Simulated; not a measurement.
# Bi2O4ClGd, a composed functional: a self-consistent calculation at fixed positions

Program: an electronic-structure code (development build), plane waves with its own PAW datasets. The cell is strained, with displaced atoms. It was generated, and needn't be a real material.

## Input

Lengths are in Å, energies in eV and positions fractional. Keys for the starting density, mixing and convergence are left out.

```yaml
crystal:
  lattice:
    - [3.758036, 0.087452, 0.118594]
    - [0.087452, 3.684167, -0.008668]
    - [0.273001, -0.019953, 9.196345]
  atoms:
    - { symbol: Bi, position: [0.557913, 0.514719, 0.704357] }
    - { symbol: Bi, position: [0.518079, 0.509861, 0.273156] }
    - { symbol: O, position: [0.521979, 0.989336, 0.830531] }
    - { symbol: O, position: [0.984742, 0.471083, 0.843193] }
    - { symbol: O, position: [0.481434, 0.008471, 0.149479] }
    - { symbol: O, position: [0.010031, 0.526245, 0.17673] }
    - { symbol: Cl, position: [0.987264, 0.9581, 0.520171] }
    - { symbol: Gd, position: [0.007773, 0.954769, 0.998038] }
kpoints:
  mp_grid: { grid: [5, 5, 2], shift: [0.0, 0.0, 0.5] }
magnetization:
  spin_polarized: false
scf:
  occupations: { method: fermi_dirac }
  lower_state_search: standard
hamiltonian:
  pseudopotentials: { kind: paw }
  xc: { exchange: r2scan, correlation: pbe }
basis:
  ecutwfc: 500
```

## Result

- Free energy: -37519.3555 eV per cell, -4689.9194 eV per atom (its zero depends on the PAW datasets)
- Energy extrapolated to zero smearing: -37519.2866 eV per cell
- Valence electrons: 79
- k-points at the start of the run: 25
- Spin: not polarised

Electrons near each atom are the smooth valence density's integral over a sphere (radii in Å: Bi 1.40, O 0.95, Cl 1.28, Gd 1.40). The spheres may overlap, only waves up to 11 Å⁻¹ are summed, and the values aren't ionic charges.

| Atom | Electrons |
|---|---|
| Bi 1 | 12.81 |
| Bi 2 | 12.96 |
| O 3 | 5.79 |
| O 4 | 5.77 |
| O 5 | 5.81 |
| O 6 | 5.86 |
| Cl 7 | 6.28 |
| Gd 8 | 15.85 |

Long-wave Fourier components of the smooth valence density, as its integral over the cell times exp(-iG·r), in electrons:

| h k l | d, Å | Re | Im |
|---|---|---|---|
| 0 0 1 | 9.183 | 16.5 | 0.70 |
| 0 0 2 | 4.591 | -10.6 | -3.58 |
| 1 0 0 | 3.750 | -1.41 | 4.46 |
| 0 1 0 | 3.681 | -2.50 | 6.00 |
| 1 0 1 | 3.549 | 7.27 | -1.06 |
| 0 1 -1 | 3.425 | 11.0 | 0.15 |
| 0 1 1 | 3.409 | 12.1 | 3.35 |
| 1 0 -1 | 3.399 | 14.6 | -2.55 |
| 0 0 3 | 3.061 | -1.35 | 3.84 |
| 1 0 2 | 2.996 | 26.3 | -1.40 |
| 0 1 -2 | 2.881 | 25.7 | 2.18 |
| 0 1 2 | 2.863 | 27.9 | 2.72 |
| 1 0 -2 | 2.821 | 25.3 | -5.35 |
| 1 1 0 | 2.691 | 8.50 | -1.16 |

This state isn't known to be the ground state.
